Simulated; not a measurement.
# ZrRb2Cl6, LDA: a self-consistent calculation at fixed positions

Program: an electronic-structure code (development build), plane waves with its own PAW datasets. The cell is strained, with displaced atoms. It was generated, and needn't be a real material.

## Input

Lengths are in Å, energies in eV and positions fractional. Keys for the starting density, mixing and convergence are left out.

```yaml
crystal:
  lattice:
    - [0.012952, 4.990439, 5.098747]
    - [5.132869, -0.042246, 5.153946]
    - [5.153037, 5.065805, -0.062414]
  atoms:
    - { symbol: Zr, position: [0.016432, 0.003036, 0.019333] }
    - { symbol: Rb, position: [0.209385, 0.266903, 0.249287] }
    - { symbol: Rb, position: [0.783808, 0.719451, 0.745458] }
    - { symbol: Cl, position: [0.776634, 0.250401, 0.247037] }
    - { symbol: Cl, position: [0.228069, 0.767121, 0.226152] }
    - { symbol: Cl, position: [0.237019, 0.755769, 0.752684] }
    - { symbol: Cl, position: [0.743653, 0.256954, 0.761129] }
    - { symbol: Cl, position: [0.246368, 0.226489, 0.767228] }
    - { symbol: Cl, position: [0.785241, 0.737174, 0.24417] }
kpoints:
  mp_grid: { grid: [3, 3, 3], shift: [0.5, 0.0, 0.0] }
magnetization:
  spin_polarized: false
scf:
  occupations: { method: fermi_dirac, width: 0.0571 }
  lower_state_search: "off"
hamiltonian:
  pseudopotentials: { kind: paw }
  xc: lda
basis:
  ecutwfc: 420
```

## Result

- Free energy: -16699.8848 eV per cell, -1855.5428 eV per atom (its zero depends on the PAW datasets)
- Energy extrapolated to zero smearing: -16699.8848 eV per cell
- Valence electrons: 72
- k-points at the start of the run: 14
- Spin: not polarised

Electrons near each atom are the smooth valence density's integral over a sphere (radii in Å: Zr 1.40, Rb 1.40, Cl 1.28). The spheres may overlap, only waves up to 11 Å⁻¹ are summed, and the values aren't ionic charges.

| Atom | Electrons |
|---|---|
| Zr 1 | 10.27 |
| Rb 2 | 7.43 |
| Rb 3 | 7.42 |
| Cl 4 | 6.21 |
| Cl 5 | 6.39 |
| Cl 6 | 6.17 |
| Cl 7 | 6.16 |
| Cl 8 | 6.24 |
| Cl 9 | 6.19 |

Long-wave Fourier components of the smooth valence density, as the integral over the cell of the density times exp(-iG·r), in electrons:

| h k l | d, Å | Re | Im |
|---|---|---|---|
| 0 0 1 | 5.966 | 11.7 | -0.97 |
| 0 1 0 | 5.934 | 8.38 | -0.28 |
| 1 1 1 | 5.869 | 9.57 | -1.93 |
| 1 0 0 | 5.849 | 16.1 | -0.91 |
| 1 1 0 | 5.157 | 7.06 | -2.67 |
| 0 1 1 | 5.136 | 6.96 | -1.37 |
| 1 0 1 | 5.048 | 7.14 | -5.85 |
| 0 1 -1 | 3.650 | 8.65 | 0.52 |
| 1 0 -1 | 3.641 | 8.44 | 1.54 |
| 1 2 1 | 3.637 | 8.16 | -0.92 |
| 1 1 2 | 3.612 | 8.18 | -2.32 |
| 1 -1 0 | 3.589 | 7.64 | -3.89 |
| 2 1 1 | 3.566 | 7.66 | -2.49 |
| 1 1 -1 | 3.125 | 6.84 | -0.16 |

This state isn't known to be the ground state.
